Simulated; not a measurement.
# PbO6Li8, a composed functional: a self-consistent calculation at fixed positions

Program: an electronic-structure code (development build), plane waves with its own PAW datasets. The cell is strained, with displaced atoms. It was generated, and needn't be a real material.

## Input

Lengths are in Å, energies in eV and positions fractional. Keys for the starting density, mixing and convergence are left out.

```yaml
crystal:
  lattice:
    - [5.479917, 0.125092, 0.058656]
    - [-2.631626, 4.853182, -0.084263]
    - [-0.01709, -3.336771, 5.143929]
  atoms:
    - { symbol: Pb, position: [0.98063, 1.8e-05, 0.002036] }
    - { symbol: O, position: [0.411359, 0.178863, 0.240285] }
    - { symbol: O, position: [0.09796, 0.496673, 0.251774] }
    - { symbol: O, position: [0.753546, 0.860705, 0.255785] }
    - { symbol: O, position: [0.591768, 0.840126, 0.741192] }
    - { symbol: O, position: [0.899763, 0.496587, 0.739823] }
    - { symbol: O, position: [0.245618, 0.173865, 0.753566] }
    - { symbol: Li, position: [0.355144, 0.723601, 0.060657] }
    - { symbol: Li, position: [0.648582, 0.276704, 0.932039] }
    - { symbol: Li, position: [0.51288, 0.62787, 0.367076] }
    - { symbol: Li, position: [0.766762, 0.271524, 0.362239] }
    - { symbol: Li, position: [0.112686, 0.874294, 0.381619] }
    - { symbol: Li, position: [0.484482, 0.397234, 0.657149] }
    - { symbol: Li, position: [0.247829, 0.764375, 0.669998] }
    - { symbol: Li, position: [0.91025, 0.14289, 0.63351] }
kpoints:
  mp_grid: { grid: [4, 5, 4], shift: [0.0, 0.0, 0.0] }
magnetization:
  spin_polarized: false
scf:
  occupations: { method: tetrahedron }
  lower_state_search: "off"
hamiltonian:
  pseudopotentials: { kind: paw }
  xc: { exchange: { rpbe: 0.27, slater: 0.73 }, correlation: lyp }
basis:
  ecutwfc: 420
```

## Result

- Free energy: -16543.8493 eV per cell, -1102.9233 eV per atom (its zero depends on the PAW datasets)
- Valence electrons: 74
- k-points at the start of the run: 42
- Spin: not polarised

Electrons near each atom are the smooth valence density's integral over a sphere (radii in Å: Pb 1.40, O 0.95, Li 1.40). The spheres may overlap, only waves up to 11 Å⁻¹ are summed, and the values aren't ionic charges.

| Atom | Electrons |
|---|---|
| Pb 1 | 12.20 |
| O 2 | 5.61 |
| O 3 | 5.65 |
| O 4 | 5.65 |
| O 5 | 5.67 |
| O 6 | 5.64 |
| O 7 | 5.66 |
| Li 8 | 3.12 |
| Li 9 | 3.20 |
| Li 10 | 4.14 |
| Li 11 | 4.10 |
| Li 12 | 3.94 |
| Li 13 | 4.21 |
| Li 14 | 4.06 |
| Li 15 | 4.33 |

Long-wave Fourier components of the smooth valence density, as its integral over the cell times exp(-iG·r), in electrons:

| h k l | d, Å | Re | Im |
|---|---|---|---|
| 0 0 1 | 5.105 | 5.65 | 0.61 |
| 0 1 -1 | 4.709 | 7.55 | -0.23 |
| 1 0 0 | 4.658 | 6.69 | 1.10 |
| 1 -1 0 | 4.449 | 7.35 | 2.41 |
| 1 0 -1 | 4.098 | 7.23 | 0.44 |
| 0 1 0 | 4.090 | 8.69 | -1.10 |
| 1 -1 1 | 4.056 | 8.59 | 0.53 |
| 0 1 -2 | 3.055 | 6.63 | 1.11 |
| 1 0 1 | 3.024 | 4.55 | -0.06 |
| 1 -1 -1 | 2.924 | 3.76 | 0.32 |
| 1 1 -1 | 2.868 | -7.82 | 2.13 |
| 1 -2 1 | 2.756 | -7.52 | -0.87 |
| 2 -1 0 | 2.737 | -7.24 | 0.69 |
| 1 -1 2 | 2.602 | 7.13 | 0.02 |

This state isn't known to be the ground state.
